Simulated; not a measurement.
# O4Cs4Cu4, r2SCAN: a self-consistent calculation at fixed positions

Program: an electronic-structure code (development build), plane waves with its own PAW datasets. The cell matches entry 1536681 of the Crystallography Open Database, at 1.034 times its volume per atom.

## Input

Lengths are in Å, energies in eV and positions fractional. Keys for the starting density, mixing and convergence are left out.

```yaml
crystal:
  lattice:
    - [-5.14337516, 0.0, 0.0]
    - [0.0, -10.35349486, 5.96554661]
    - [0.0, 5.17674743, 2.9827733]
  atoms:
    - { symbol: O, position: [0.75, 0.06685, 0.8679] }
    - { symbol: O, position: [0.75, 0.56685, 0.8679] }
    - { symbol: O, position: [0.25, 0.43395, 0.1337] }
    - { symbol: O, position: [0.25, 0.93395, 0.1337] }
    - { symbol: Cs, position: [0.75, 0.33625, 0.3275] }
    - { symbol: Cs, position: [0.75, 0.83625, 0.3275] }
    - { symbol: Cs, position: [0.25, 0.16375, 0.6725] }
    - { symbol: Cs, position: [0.25, 0.66375, 0.6725] }
    - { symbol: Cu, position: [0.0, 0.0031, 0.0062] }
    - { symbol: Cu, position: [0.0, 0.5031, 0.0062] }
    - { symbol: Cu, position: [0.5, 0.0031, 0.0062] }
    - { symbol: Cu, position: [0.5, 0.5031, 0.0062] }
kpoints:
  mp_grid: { grid: [4, 2, 4], shift: [0.5, 0.0, 0.0] }
magnetization:
  spin_polarized: true
scf:
  occupations: { method: fermi_dirac }
hamiltonian:
  pseudopotentials: { kind: paw }
  xc: r2scan
basis:
  ecutwfc: 500
```

## Result

- Free energy: -51545.0433 eV per cell, -4295.4203 eV per atom (its zero depends on the PAW datasets)
- Energy extrapolated to zero smearing: -51545.0432 eV per cell
- Valence electrons: 136
- k-points at the start of the run: 12
- Spin: collinear, with every site's spin moment under 0.01 μB

Electrons near each atom are the smooth valence density's integral over a sphere (radii in Å: O 0.95, Cs 1.40, Cu 1.40). The spheres may overlap, only waves up to 11 Å⁻¹ are summed, and the values aren't ionic charges.

| Atom | Electrons |
|---|---|
| O 1 | 5.62 |
| O 2 | 5.62 |
| O 3 | 5.62 |
| O 4 | 5.62 |
| Cs 5 | 6.70 |
| Cs 6 | 6.70 |
| Cs 7 | 6.70 |
| Cs 8 | 6.70 |
| Cu 9 | 18.94 |
| Cu 10 | 18.94 |
| Cu 11 | 18.94 |
| Cu 12 | 18.94 |

Long-wave Fourier components of the smooth valence density, as the integral over the cell of the density times exp(-iG·r), in electrons:

| h k l | d, Å | Re | Im |
|---|---|---|---|
| 0 2 -1 | 5.177 | 52.9 | 0.00 |
| 0 2 0 | 5.169 | 72.8 | -2.76 |
| 0 0 1 | 5.169 | 72.8 | -2.76 |
| 1 2 -1 | 3.649 | 34.1 | 0.00 |
| 1 -2 1 | 3.649 | -34.1 | 0.00 |
| 1 2 0 | 3.646 | 0.28 | -0.07 |
| 1 -2 0 | 3.646 | -0.28 | -0.07 |
| 1 0 1 | 3.646 | -0.28 | 0.07 |
| 1 0 -1 | 3.646 | 0.28 | 0.07 |
| 0 4 -1 | 2.987 | 55.1 | -2.20 |
| 0 2 -2 | 2.987 | 55.1 | 2.20 |
| 0 2 1 | 2.983 | 87.4 | -4.70 |
| 0 4 -2 | 2.588 | 35.2 | 0.00 |
| 0 4 0 | 2.584 | 47.4 | -4.18 |

This state isn't known to be the ground state.
